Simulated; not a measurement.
# Rb2CrF6V, r2SCAN: a self-consistent calculation at fixed positions

Program: an electronic-structure code (development build), plane waves with its own PAW datasets. The cell is a known structure type with other elements put in, then strained and with its atoms displaced. It was generated, and needn't be a real material.

## Input

Lengths are in Å, energies in eV and positions fractional. Keys for the starting density, mixing and convergence are left out.

```yaml
crystal:
  lattice:
    - [-0.14032, 4.105839, 4.082127]
    - [4.173502, -0.100118, 4.041925]
    - [4.210968, 4.103103, -0.137584]
  atoms:
    - { symbol: Rb, position: [0.230446, 0.237589, 0.290533] }
    - { symbol: Rb, position: [0.762345, 0.743234, 0.731743] }
    - { symbol: Cr, position: [0.517837, 0.513752, 0.483293] }
    - { symbol: F, position: [0.804594, 0.203061, 0.255519] }
    - { symbol: F, position: [0.238762, 0.723939, 0.294098] }
    - { symbol: F, position: [0.258784, 0.763038, 0.773649] }
    - { symbol: F, position: [0.798284, 0.208728, 0.808674] }
    - { symbol: F, position: [0.210125, 0.244876, 0.779648] }
    - { symbol: F, position: [0.733763, 0.776626, 0.244424] }
    - { symbol: V, position: [0.03956, 0.957502, 0.00749] }
kpoints:
  mp_grid: { grid: [4, 4, 4], shift: [0.0, 0.5, 0.0] }
magnetization:
  spin_polarized: false
scf:
  occupations: { method: fermi_dirac }
  lower_state_search: "off"
hamiltonian:
  pseudopotentials: { kind: paw }
  xc: r2scan
basis:
  ecutwfc: 500
```

## Result

- Free energy: -17720.1373 eV per cell, -1772.0137 eV per atom (its zero depends on the PAW datasets)
- Energy extrapolated to zero smearing: -17719.9187 eV per cell
- Valence electrons: 87
- k-points at the start of the run: 32
- Spin: not polarised

Electrons near each atom are the smooth valence density's integral over a sphere (radii in Å: Rb 1.40, Cr 1.40, F 0.96, V 1.40). The spheres may overlap, only waves up to 11 Å⁻¹ are summed, and the values aren't ionic charges.

| Atom | Electrons |
|---|---|
| Rb 1 | 7.50 |
| Rb 2 | 7.50 |
| Cr 3 | 13.21 |
| F 4 | 6.74 |
| F 5 | 6.78 |
| F 6 | 6.78 |
| F 7 | 6.77 |
| F 8 | 6.76 |
| F 9 | 6.77 |
| V 10 | 13.08 |

Long-wave Fourier components of the smooth valence density, as its integral over the cell times exp(-iG·r), in electrons:

| h k l | d, Å | Re | Im |
|---|---|---|---|
| 1 0 0 | 4.895 | 5.05 | -1.67 |
| 0 0 1 | 4.894 | -0.73 | -1.94 |
| 0 1 0 | 4.836 | 3.06 | 3.99 |
| 1 1 1 | 4.683 | 4.11 | -0.02 |
| 0 1 1 | 4.258 | 22.1 | -0.89 |
| 1 0 1 | 4.153 | 22.4 | 0.46 |
| 1 1 0 | 4.127 | 21.8 | -4.26 |
| 1 0 -1 | 3.029 | 14.9 | -2.30 |
| 1 -1 0 | 3.011 | 15.7 | 4.65 |
| 0 1 -1 | 2.963 | 15.5 | -1.75 |
| 1 1 2 | 2.936 | 16.7 | 7.12 |
| 1 2 1 | 2.902 | 14.6 | 1.84 |
| 2 1 1 | 2.892 | 14.8 | -6.70 |
| 1 -1 -1 | 2.598 | -4.63 | -1.30 |

This state isn't known to be the ground state.
